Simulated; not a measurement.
# MnSnNi2, r2SCAN: a self-consistent calculation at fixed positions

Program: an electronic-structure code (development build), plane waves with its own PAW datasets. The cell is a known structure type with other elements put in, then strained and with its atoms displaced. It was generated, and needn't be a real material.

## Input

Lengths are in Å, energies in eV and positions fractional. Keys for the starting density, mixing and convergence are left out.

```yaml
crystal:
  lattice:
    - [0.038018, 3.135695, 3.119522]
    - [3.107112, 0.074979, 3.082561]
    - [3.142501, 3.134124, 0.03959]
  atoms:
    - { symbol: Mn, position: [0.004569, 0.995372, 0.014613] }
    - { symbol: Sn, position: [0.475682, 0.536403, 0.547345] }
    - { symbol: Ni, position: [0.277098, 0.187004, 0.327971] }
    - { symbol: Ni, position: [0.789565, 0.776656, 0.681851] }
kpoints:
  mp_grid: { grid: [5, 5, 5], shift: [0.5, 0.0, 0.0] }
magnetization:
  spin_polarized: false
scf:
  occupations: { method: fermi_dirac }
  lower_state_search: "off"
hamiltonian:
  pseudopotentials: { kind: paw }
  xc: r2scan
basis:
  ecutwfc: 500
```

## Result

- Free energy: -21630.8379 eV per cell, -5407.7095 eV per atom (its zero depends on the PAW datasets)
- Energy extrapolated to zero smearing: -21630.7026 eV per cell
- Valence electrons: 65
- k-points at the start of the run: 63
- Spin: not polarised

Electrons near each atom are the smooth valence density's integral over a sphere (radii in Å: Mn 1.40, Sn 1.40, Ni 1.38). The spheres may overlap, only waves up to 11 Å⁻¹ are summed, and the values aren't ionic charges.

| Atom | Electrons |
|---|---|
| Mn 1 | 14.33 |
| Sn 2 | 12.48 |
| Ni 3 | 17.79 |
| Ni 4 | 17.74 |

Long-wave Fourier components of the smooth valence density, as its integral over the cell times exp(-iG·r), in electrons:

| h k l | d, Å | Re | Im |
|---|---|---|---|
| 1 1 1 | 3.632 | 6.76 | 1.89 |
| 1 0 0 | 3.574 | 3.35 | -2.00 |
| 0 0 1 | 3.570 | -10.6 | 2.08 |
| 0 1 0 | 3.517 | 10.5 | 3.37 |
| 0 1 1 | 3.105 | -9.39 | -7.21 |
| 1 0 1 | 3.096 | -5.76 | 3.57 |
| 1 1 0 | 3.080 | -7.24 | 1.87 |
| 1 1 2 | 2.219 | 31.4 | -8.13 |
| 2 1 1 | 2.211 | 35.2 | -9.71 |
| 1 2 1 | 2.187 | 35.2 | -4.04 |
| 1 0 -1 | 2.187 | 32.8 | -0.46 |
| 1 -1 0 | 2.167 | 33.9 | -5.25 |
| 0 1 -1 | 2.157 | 29.9 | 3.74 |
| 2 1 2 | 1.892 | -7.26 | 4.73 |

This state isn't known to be the ground state.
